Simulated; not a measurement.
# TiRuPb, PBE: a self-consistent calculation at fixed positions

Program: an electronic-structure code (development build), plane waves with its own PAW datasets. The cell is a known structure type with other elements put in, then strained and with its atoms displaced. It was generated, and needn't be a real material.

## Input

Lengths are in Å, energies in eV and positions fractional. Keys for the starting density, mixing and convergence are left out.

```yaml
crystal:
  lattice:
    - [-0.005136, 3.217428, 3.208857]
    - [3.197422, 0.007419, 3.196301]
    - [3.216531, 3.223981, -0.01169]
  atoms:
    - { symbol: Ti, position: [0.221731, 0.244392, 0.291085] }
    - { symbol: Ru, position: [0.001794, 0.001562, 0.029] }
    - { symbol: Pb, position: [0.572171, 0.552899, 0.488035] }
kpoints:
  mp_grid: { grid: [5, 5, 5], shift: [0.0, 0.5, 0.5] }
magnetization:
  spin_polarized: false
scf:
  occupations: { method: fermi_dirac }
  lower_state_search: "off"
hamiltonian:
  pseudopotentials: { kind: paw }
  xc: pbe
basis:
  ecutwfc: 420
```

## Result

- Free energy: -20282.7113 eV per cell, -6760.9038 eV per atom (its zero depends on the PAW datasets)
- Energy extrapolated to zero smearing: -20282.6597 eV per cell
- Valence electrons: 42
- k-points at the start of the run: 63
- Spin: not polarised

Electrons near each atom are the smooth valence density's integral over a sphere (radii in Å: Ti 1.40, Ru 1.40, Pb 1.40). The spheres may overlap, only waves up to 11 Å⁻¹ are summed, and the values aren't ionic charges.

| Atom | Electrons |
|---|---|
| Ti 1 | 11.06 |
| Ru 2 | 14.95 |
| Pb 3 | 12.27 |

Long-wave Fourier components of the smooth valence density, as its integral over the cell times exp(-iG·r), in electrons:

| h k l | d, Å | Re | Im |
|---|---|---|---|
| 0 0 1 | 3.723 | -0.01 | -10.9 |
| 1 0 0 | 3.713 | 4.79 | -4.42 |
| 1 1 1 | 3.705 | 4.63 | 12.0 |
| 0 1 0 | 3.693 | 3.15 | -5.53 |
| 1 0 1 | 3.217 | 9.84 | -4.32 |
| 0 1 1 | 3.209 | 10.3 | -2.28 |
| 1 1 0 | 3.208 | 8.39 | -7.51 |
| 1 0 -1 | 2.278 | 16.6 | 0.94 |
| 1 1 2 | 2.277 | 16.2 | -7.49 |
| 2 1 1 | 2.272 | 14.5 | -5.54 |
| 0 1 -1 | 2.271 | 17.1 | 0.77 |
| 1 -1 0 | 2.267 | 17.6 | 0.15 |
| 1 2 1 | 2.260 | 15.0 | -6.01 |
| 1 0 2 | 1.942 | 2.73 | 3.53 |

This state isn't known to be the ground state.
